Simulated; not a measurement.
# Ti2O4, r2SCAN +U: a self-consistent calculation at fixed positions

Program: an electronic-structure code (development build), plane waves with its own PAW datasets. The cell is strained, with displaced atoms. It was generated, and needn't be a real material.

## Input

Lengths are in Å, energies in eV and positions fractional. Keys for the starting density, mixing and convergence are left out.

```yaml
crystal:
  lattice:
    - [-1.94353211, 1.89881945, 4.73686578]
    - [1.89178344, -1.85909733, 4.70050831]
    - [1.90895035, 1.82451557, -4.72107719]
  atoms:
    - { symbol: Ti, position: [0.99781249, 0.00675756, 0.99648831], spin: 1.0 }
    - { symbol: Ti, position: [0.73994984, 0.24242486, 0.47883911], spin: 1.0 }
    - { symbol: O, position: [0.17442264, 0.17548245, 0.9888475] }
    - { symbol: O, position: [0.90750178, 0.44380383, 0.49827239] }
    - { symbol: O, position: [0.5534325, 0.04336467, 0.45468232] }
    - { symbol: O, position: [0.79637999, 0.81101849, 0.98259658] }
kpoints:
  mp_grid: { grid: [5, 5, 7], shift: [0.0, 0.0, 0.5] }
magnetization:
  spin_polarized: true
scf:
  occupations: { method: gaussian, width: 0.0295 }
hamiltonian:
  pseudopotentials: { kind: paw }
  xc: r2scan
  hubbard:
    projectors: all-electron-ortho-atomic
    sites: [{ species: Ti, l: d, u_eff: 3.9 }]
basis:
  ecutwfc: 500
```

## Result

- Free energy: -7282.0083 eV per cell, -1213.6681 eV per atom (its zero depends on the PAW datasets)
- Energy extrapolated to zero smearing: -7282.0083 eV per cell
- Valence electrons: 48
- k-points at the start of the run: 88
- Spin: collinear, with every site's spin moment under 0.01 μB

Electrons near each atom are the smooth valence density's integral over a sphere (radii in Å: Ti 1.40, O 0.95). The spheres may overlap, only waves up to 11 Å⁻¹ are summed, and the values aren't ionic charges.

| Atom | Electrons |
|---|---|
| Ti 1 | 12.70 |
| Ti 2 | 13.17 |
| O 3 | 6.02 |
| O 4 | 5.99 |
| O 5 | 5.99 |
| O 6 | 5.91 |

Long-wave Fourier components of the smooth valence density, as its integral over the cell times exp(-iG·r), in electrons:

| h k l | d, Å | Re | Im |
|---|---|---|---|
| 1 1 -1 | 4.718 | -0.70 | -0.47 |
| 1 0 -1 | 3.538 | 11.2 | -13.6 |
| 0 1 0 | 3.512 | 12.5 | -11.1 |
| 1 0 0 | 3.473 | 10.5 | 12.7 |
| 0 1 -1 | 3.453 | 13.1 | 11.4 |
| 1 -1 0 | 2.684 | 0.08 | 0.01 |
| 0 0 1 | 2.635 | 0.18 | -1.19 |
| 2 1 -2 | 2.436 | -1.01 | -2.64 |
| 2 1 -1 | 2.413 | -2.16 | 0.47 |
| 1 2 -1 | 2.410 | -1.26 | -2.60 |
| 1 2 -2 | 2.393 | -1.52 | 1.07 |
| 2 2 -2 | 2.359 | 8.84 | -0.93 |
| 2 0 -1 | 2.347 | 2.50 | -0.88 |
| 0 2 -1 | 2.319 | 1.20 | -0.44 |

This state isn't known to be the ground state.
